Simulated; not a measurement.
# Co4Si4Al2, r2SCANh: a self-consistent calculation at fixed positions

Program: an electronic-structure code (development build), plane waves with its own PAW datasets. The cell is a known structure type with other elements put in, at an estimated volume. It was generated, and needn't be a real material.

## Input

Lengths are in Å, energies in eV and positions fractional. Keys for the starting density, mixing and convergence are left out.

```yaml
crystal:
  lattice:
    - [2.922492, 2.405436, 0.0]
    - [2.922492, -2.405436, 0.0]
    - [0.0, 0.0, -10.188258]
  atoms:
    - { symbol: Co, position: [0.2038, 0.2038, 0.0] }
    - { symbol: Co, position: [0.7962, 0.7962, 0.5] }
    - { symbol: Co, position: [0.7962, 0.7962, 0.0] }
    - { symbol: Co, position: [0.2038, 0.2038, 0.5] }
    - { symbol: Si, position: [0.3117, 0.6883, 0.432] }
    - { symbol: Si, position: [0.6883, 0.3117, 0.932] }
    - { symbol: Si, position: [0.6883, 0.3117, 0.568] }
    - { symbol: Si, position: [0.3117, 0.6883, 0.068] }
    - { symbol: Al, position: [0.2027, 0.7973, 0.75] }
    - { symbol: Al, position: [0.7973, 0.2027, 0.25] }
kpoints:
  mp_grid: { grid: [4, 4, 1], shift: [0, 0, 0] }
magnetization:
  spin_polarized: false
scf:
  occupations: { method: fermi_dirac }
hamiltonian:
  pseudopotentials: { kind: paw }
  xc: r2scanh
basis:
  ecutwfc: 500
```

## Result

The hybrid ran on the mesh above. Its free energy and density were then corrected to a 5×5×2 mesh, by adding the change that an r2SCAN run showed between the two meshes.

- Free energy: -24151.3742 eV per cell, -2415.1374 eV per atom (its zero depends on the PAW datasets)
- Valence electrons: 90
- k-points at the start of the run: 7
- Spin: not polarised

Electrons near each atom are the smooth valence density's integral over a sphere (radii in Å: Co 1.39, Si 1.40, Al 1.40). The spheres may overlap, only waves up to 11 Å⁻¹ are summed, and the values aren't ionic charges.

| Atom | Electrons |
|---|---|
| Co 1 | 18.06 |
| Co 2 | 18.06 |
| Co 3 | 18.06 |
| Co 4 | 18.06 |
| Si 5 | 4.87 |
| Si 6 | 4.87 |
| Si 7 | 4.87 |
| Si 8 | 4.87 |
| Al 9 | 1.58 |
| Al 10 | 1.58 |

Long-wave Fourier components of the smooth valence density, as its integral over the cell times exp(-iG·r), in electrons:

| h k l | d, Å | Re | Im |
|---|---|---|---|
| 0 0 2 | 5.094 | 64.8 | 0.00 |
| 0 1 0 | 3.715 | 13.8 | 0.00 |
| 1 0 0 | 3.715 | 13.8 | 0.00 |
| 0 1 1 | 3.490 | 0.86 | 0.00 |
| 0 1 -1 | 3.490 | -0.86 | 0.00 |
| 1 0 1 | 3.490 | -0.86 | 0.00 |
| 1 0 -1 | 3.490 | 0.86 | 0.00 |
| 0 1 2 | 3.001 | 13.2 | 0.00 |
| 0 1 -2 | 3.001 | 13.2 | 0.00 |
| 1 0 2 | 3.001 | 13.2 | 0.00 |
| 1 0 -2 | 3.001 | 13.2 | 0.00 |
| 1 1 0 | 2.922 | -37.3 | 0.00 |
| 0 0 4 | 2.547 | 46.4 | 0.00 |
| 1 1 2 | 2.535 | -37.1 | 0.00 |

This state isn't known to be the ground state.
